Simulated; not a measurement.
# Pd4S8Cd2, PBE: a self-consistent calculation at fixed positions

Program: an electronic-structure code (development build), plane waves with its own PAW datasets. The cell is a known structure type with other elements put in, then strained and with its atoms displaced. It was generated, and needn't be a real material.

## Input

Lengths are in Å, energies in eV and positions fractional. Keys for the starting density, mixing and convergence are left out.

```yaml
crystal:
  lattice:
    - [3.78266, 0.074008, -0.067676]
    - [-1.827237, 3.28929, 0.018249]
    - [-0.433831, -0.11539, 23.501698]
  atoms:
    - { symbol: Pd, position: [0.984877, 0.025209, 0.250486] }
    - { symbol: Pd, position: [0.989542, 0.014737, 0.750758] }
    - { symbol: S, position: [0.311289, 0.6117, 0.190339] }
    - { symbol: S, position: [0.67296, 0.293046, 0.80129] }
    - { symbol: Cd, position: [0.37936, 0.728688, 0.598513] }
    - { symbol: Cd, position: [0.618287, 0.354507, 0.408138] }
    - { symbol: S, position: [0.324702, 0.64614, 0.928053] }
    - { symbol: S, position: [0.622449, 0.282919, 0.055639] }
    - { symbol: Pd, position: [0.31176, 0.62466, 0.097698] }
    - { symbol: Pd, position: [0.658053, 0.283861, 0.906294] }
    - { symbol: S, position: [0.309349, 0.653656, 0.686772] }
    - { symbol: S, position: [0.641886, 0.306577, 0.297741] }
    - { symbol: S, position: [0.295003, 0.635011, 0.431351] }
    - { symbol: S, position: [0.662517, 0.34305, 0.568068] }
kpoints:
  mp_grid: { grid: [5, 5, 1], shift: [0.5, 0.0, 0.5] }
magnetization:
  spin_polarized: false
scf:
  occupations: { method: fermi_dirac }
  lower_state_search: "off"
hamiltonian:
  pseudopotentials: { kind: paw }
  xc: pbe
total_charge: -2
basis:
  ecutwfc: 420
```

## Result

- Free energy: -51597.8154 eV per cell, -3685.5582 eV per atom (its zero depends on the PAW datasets)
- Energy extrapolated to zero smearing: -51597.6802 eV per cell
- Valence electrons: 162
- k-points at the start of the run: 13
- Spin: not polarised

Electrons near each atom are the smooth valence density's integral over a sphere (radii in Å: Pd 1.40, S 1.32, Cd 1.40). The spheres may overlap, only waves up to 11 Å⁻¹ are summed, and the values aren't ionic charges.

| Atom | Electrons |
|---|---|
| Pd 1 | 17.34 |
| Pd 2 | 17.25 |
| S 3 | 5.43 |
| S 4 | 5.34 |
| Cd 5 | 19.55 |
| Cd 6 | 19.37 |
| S 7 | 5.62 |
| S 8 | 5.33 |
| Pd 9 | 17.49 |
| Pd 10 | 17.60 |
| S 11 | 5.55 |
| S 12 | 5.40 |
| S 13 | 5.89 |
| S 14 | 5.72 |

Long-wave Fourier components of the smooth valence density, as its integral over the cell times exp(-iG·r), in electrons:

| h k l | d, Å | Re | Im |
|---|---|---|---|
| 0 0 1 | 23.489 | -3.20 | 0.77 |
| 0 0 2 | 11.745 | -10.2 | -1.12 |
| 0 0 3 | 7.830 | 1.18 | 0.95 |
| 0 0 4 | 5.872 | -16.0 | 3.29 |
| 0 0 5 | 4.698 | 4.91 | -3.39 |
| 0 0 6 | 3.915 | -83.9 | 5.88 |
| 0 0 7 | 3.356 | 2.78 | -2.32 |
| 1 0 0 | 3.341 | -19.4 | -0.82 |
| 1 0 -1 | 3.325 | 8.78 | 0.20 |
| 0 1 0 | 3.324 | -9.64 | -5.77 |
| 0 1 -1 | 3.295 | 4.51 | -13.3 |
| 1 0 1 | 3.291 | 5.18 | -1.71 |
| 0 1 1 | 3.288 | -3.20 | 2.05 |
| 1 0 -2 | 3.244 | 1.09 | -0.56 |

This state isn't known to be the ground state.
